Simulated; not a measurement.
# Se8Hg2Sn2Ag4, r2SCAN: a self-consistent calculation at fixed positions

Program: an electronic-structure code (development build), plane waves with its own PAW datasets. The cell is a slab in vacuum. It was generated, and needn't be a real material.

## Input

Lengths are in Å, energies in eV and positions fractional. Keys for the starting density, mixing and convergence are left out.

```yaml
crystal:
  lattice:
    - [8.606785, 0.0, 0.0]
    - [-0.037809, 7.398095, 0.0]
    - [0.0, 0.0, 21.57382631]
  atoms:
    - { symbol: Se, position: [0.017889, 0.654539, 0.60600406] }
    - { symbol: Se, position: [0.516676, 0.382584, 0.44870668] }
    - { symbol: Hg, position: [0.994822, 0.641284, 0.40271259] }
    - { symbol: Hg, position: [0.52035, 0.388771, 0.56070668] }
    - { symbol: Se, position: [0.268465, 0.211756, 0.59517999] }
    - { symbol: Se, position: [0.243175, 0.831227, 0.42939848] }
    - { symbol: Se, position: [0.776858, 0.206752, 0.59772307] }
    - { symbol: Se, position: [0.776536, 0.838262, 0.4285894] }
    - { symbol: Sn, position: [0.017971, 0.370533, 0.57095592] }
    - { symbol: Sn, position: [0.512148, 0.691785, 0.4052064] }
    - { symbol: Ag, position: [0.265607, 0.160336, 0.39954542] }
    - { symbol: Ag, position: [0.251523, 0.880176, 0.56070582] }
    - { symbol: Ag, position: [0.750223, 0.165782, 0.39399594] }
    - { symbol: Ag, position: [0.771292, 0.869954, 0.5515924] }
    - { symbol: Se, position: [0.005952, 0.348218, 0.44452988] }
    - { symbol: Se, position: [0.537493, 0.716828, 0.60368486] }
kpoints:
  mp_grid: { grid: [2, 3, 1], shift: [0.0, 0.0, 0.0] }
magnetization:
  spin_polarized: false
scf:
  occupations: { method: fermi_dirac }
  lower_state_search: "off"
hamiltonian:
  pseudopotentials: { kind: paw }
  xc: r2scan
efield:
  axis: 3
  dipole_correction: true
basis:
  ecutwfc: 500
```

## Result

- Free energy: -113972.2106 eV per cell, -7123.2632 eV per atom (its zero depends on the PAW datasets)
- Energy extrapolated to zero smearing: -113972.1061 eV per cell
- Valence electrons: 272
- k-points at the start of the run: 4
- Spin: not polarised

Electrons near each atom are the smooth valence density's integral over a sphere (radii in Å: Se 1.40, Hg 1.40, Sn 1.40, Ag 1.40). The spheres may overlap, only waves up to 11 Å⁻¹ are summed, and the values aren't ionic charges.

| Atom | Electrons |
|---|---|
| Se 1 | 15.15 |
| Se 2 | 15.16 |
| Hg 3 | 18.75 |
| Hg 4 | 18.69 |
| Se 5 | 15.05 |
| Se 6 | 15.06 |
| Se 7 | 15.02 |
| Se 8 | 15.17 |
| Sn 9 | 12.48 |
| Sn 10 | 12.23 |
| Ag 11 | 17.92 |
| Ag 12 | 17.91 |
| Ag 13 | 17.92 |
| Ag 14 | 17.98 |
| Se 15 | 15.15 |
| Se 16 | 14.89 |

Long-wave Fourier components of the smooth valence density, as its integral over the cell times exp(-iG·r), in electrons:

| h k l | d, Å | Re | Im |
|---|---|---|---|
| 0 0 1 | 21.574 | -234 | -2.00 |
| 0 0 2 | 10.787 | 134 | 2.65 |
| 1 0 0 | 8.607 | 4.88 | 4.98 |
| 1 0 1 | 7.994 | -2.00 | -8.24 |
| 1 0 -1 | 7.994 | -4.41 | 0.10 |
| 0 1 0 | 7.398 | -3.88 | 1.40 |
| 0 0 3 | 7.191 | -11.0 | -1.26 |
| 0 1 1 | 6.998 | 3.49 | -6.35 |
| 0 1 -1 | 6.998 | 3.81 | 3.73 |
| 1 0 2 | 6.728 | -2.64 | 9.48 |
| 1 0 -2 | 6.728 | 0.58 | -5.55 |
| 0 1 2 | 6.101 | -3.99 | 7.34 |
| 0 1 -2 | 6.101 | -2.20 | -5.18 |
| 1 -1 0 | 5.625 | 0.12 | -8.43 |

This state isn't known to be the ground state.
